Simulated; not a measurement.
# Ag2Rb2Br6, r2SCAN: a self-consistent calculation at fixed positions

Program: an electronic-structure code (development build), plane waves with its own PAW datasets. The cell is a known structure type with other elements put in, at an estimated volume. It was generated, and needn't be a real material.

## Input

Lengths are in Å, energies in eV and positions fractional. Keys for the starting density, mixing and convergence are left out.

```yaml
crystal:
  lattice:
    - [7.605599, 0.0, 0.0]
    - [-3.8028, 6.586646, 0.0]
    - [0.0, 0.0, 6.447511]
  atoms:
    - { symbol: Ag, position: [0.0, 0.0, 0.0] }
    - { symbol: Ag, position: [0.0, 0.0, 0.5] }
    - { symbol: Rb, position: [0.3333, 0.6667, 0.75] }
    - { symbol: Rb, position: [0.6666, 0.3333, 0.25] }
    - { symbol: Br, position: [0.1666, 0.3332, 0.25] }
    - { symbol: Br, position: [0.8334, 0.1666, 0.75] }
    - { symbol: Br, position: [0.6668, 0.8334, 0.25] }
    - { symbol: Br, position: [0.8334, 0.6668, 0.75] }
    - { symbol: Br, position: [0.1666, 0.8334, 0.25] }
    - { symbol: Br, position: [0.3332, 0.1666, 0.75] }
kpoints:
  mp_grid: { grid: [3, 3, 3], shift: [0.0, 0.0, 0.5] }
magnetization:
  spin_polarized: false
scf:
  occupations: { method: fermi_dirac }
  lower_state_search: "off"
hamiltonian:
  pseudopotentials: { kind: paw }
  xc: r2scan
basis:
  ecutwfc: 500
```

## Result

- Free energy: -38531.0113 eV per cell, -3853.1011 eV per atom (its zero depends on the PAW datasets)
- Energy extrapolated to zero smearing: -38530.8952 eV per cell
- Valence electrons: 98
- k-points at the start of the run: 8
- Spin: not polarised

Electrons near each atom are the smooth valence density's integral over a sphere (radii in Å: Ag 1.40, Rb 1.40, Br 1.40). The spheres may overlap, only waves up to 11 Å⁻¹ are summed, and the values aren't ionic charges.

| Atom | Electrons |
|---|---|
| Ag 1 | 17.94 |
| Ag 2 | 17.94 |
| Rb 3 | 7.43 |
| Rb 4 | 7.43 |
| Br 5 | 6.06 |
| Br 6 | 6.06 |
| Br 7 | 6.06 |
| Br 8 | 6.06 |
| Br 9 | 6.06 |
| Br 10 | 6.06 |

Long-wave Fourier components of the smooth valence density, as its integral over the cell times exp(-iG·r), in electrons:

| h k l | d, Å | Re | Im |
|---|---|---|---|
| 0 1 0 | 6.587 | 33.0 | 0.00 |
| 1 0 0 | 6.587 | 33.0 | 0.00 |
| 1 -1 0 | 6.587 | 33.0 | 0.00 |
| 0 1 1 | 4.607 | -2.22 | 0.00 |
| 0 1 -1 | 4.607 | 2.22 | 0.00 |
| 1 0 1 | 4.607 | 2.22 | 0.00 |
| 1 0 -1 | 4.607 | -2.22 | 0.00 |
| 1 -1 1 | 4.607 | -2.22 | 0.00 |
| 1 -1 -1 | 4.607 | 2.22 | 0.00 |
| 1 1 0 | 3.803 | 31.3 | 0.00 |
| 1 -2 0 | 3.803 | 31.3 | 0.00 |
| 2 -1 0 | 3.803 | 31.3 | 0.01 |
| 0 2 0 | 3.293 | 12.1 | 0.00 |
| 2 0 0 | 3.293 | 12.1 | 0.00 |

This state isn't known to be the ground state.
